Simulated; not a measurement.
# K2Se4Nb2, PBEsol with spin-orbit coupling: a self-consistent calculation at fixed positions

Program: an electronic-structure code (development build), plane waves with its own PAW datasets. The cell is strained, with displaced atoms. It was generated, and needn't be a real material.

## Input

Lengths are in Å, energies in eV and positions fractional. Keys for the starting density, mixing and convergence are left out.

```yaml
crystal:
  lattice:
    - [3.483083, -0.003429, -0.00643]
    - [-1.744511, 3.016432, 0.013599]
    - [-0.031487, 0.058708, 17.140603]
  atoms:
    - { symbol: K, position: [0.885763, 0.913394, 0.015529] }
    - { symbol: K, position: [0.002102, 0.988414, 0.48657] }
    - { symbol: Se, position: [0.342544, 0.722286, 0.150451] }
    - { symbol: Se, position: [0.670119, 0.30734, 0.66472] }
    - { symbol: Se, position: [0.381632, 0.627961, 0.375244] }
    - { symbol: Se, position: [0.512176, 0.26224, 0.841936] }
    - { symbol: Nb, position: [0.889045, 0.069379, 0.249302], spin: 1, spin_axis: [-0.00184, 0.00343, 0.99999] }
    - { symbol: Nb, position: [0.943272, 0.051956, 0.752766], spin: 1, spin_axis: [-0.00184, 0.00343, 0.99999] }
kpoints:
  mp_grid: { grid: [6, 6, 1], shift: [0.5, 0.5, 0.0] }
magnetization:
  noncollinear: true
  spin_orbit: true
scf:
  occupations: { method: gaussian, width: 0.1506 }
hamiltonian:
  pseudopotentials: { kind: paw_fr }
  xc: pbesol
basis:
  ecutwfc: 420
```

## Result

- Free energy: -33725.6746 eV per cell, -4215.7093 eV per atom (its zero depends on the PAW datasets)
- Energy extrapolated to zero smearing: -33725.6551 eV per cell
- Valence electrons: 108
- k-points at the start of the run: 36
- Spin: spinor wavefunctions, with every site's spin moment under 0.01 μB

Electrons near each atom are the smooth valence density's integral over a sphere (radii in Å: K 1.40, Se 1.40, Nb 1.40). The spheres may overlap, only waves up to 11 Å⁻¹ are summed, and the values aren't ionic charges.

| Atom | Electrons |
|---|---|
| K 1 | 7.92 |
| K 2 | 8.04 |
| Se 3 | 15.25 |
| Se 4 | 15.42 |
| Se 5 | 15.09 |
| Se 6 | 15.34 |
| Nb 7 | 11.20 |
| Nb 8 | 11.82 |

Long-wave Fourier components of the smooth valence density, as its integral over the cell times exp(-iG·r), in electrons:

| h k l | d, Å | Re | Im |
|---|---|---|---|
| 0 0 1 | 17.140 | -1.14 | 1.27 |
| 0 0 2 | 8.570 | -25.8 | 1.49 |
| 0 0 3 | 5.713 | -4.19 | -15.6 |
| 0 0 4 | 4.285 | -9.41 | 8.54 |
| 0 0 5 | 3.428 | 7.00 | -6.81 |
| 1 -1 0 | 3.018 | 3.42 | 10.1 |
| 0 1 0 | 3.015 | 7.81 | -4.55 |
| 1 0 0 | 3.013 | -9.84 | 3.89 |
| 1 -1 -1 | 2.976 | -32.8 | -5.27 |
| 0 1 1 | 2.973 | 36.8 | 4.57 |
| 1 -1 1 | 2.969 | 30.5 | -2.00 |
| 1 0 1 | 2.968 | -21.3 | -3.69 |
| 1 0 -1 | 2.968 | 16.9 | 1.47 |
| 0 1 -1 | 2.966 | -26.4 | -0.23 |

This state isn't known to be the ground state.
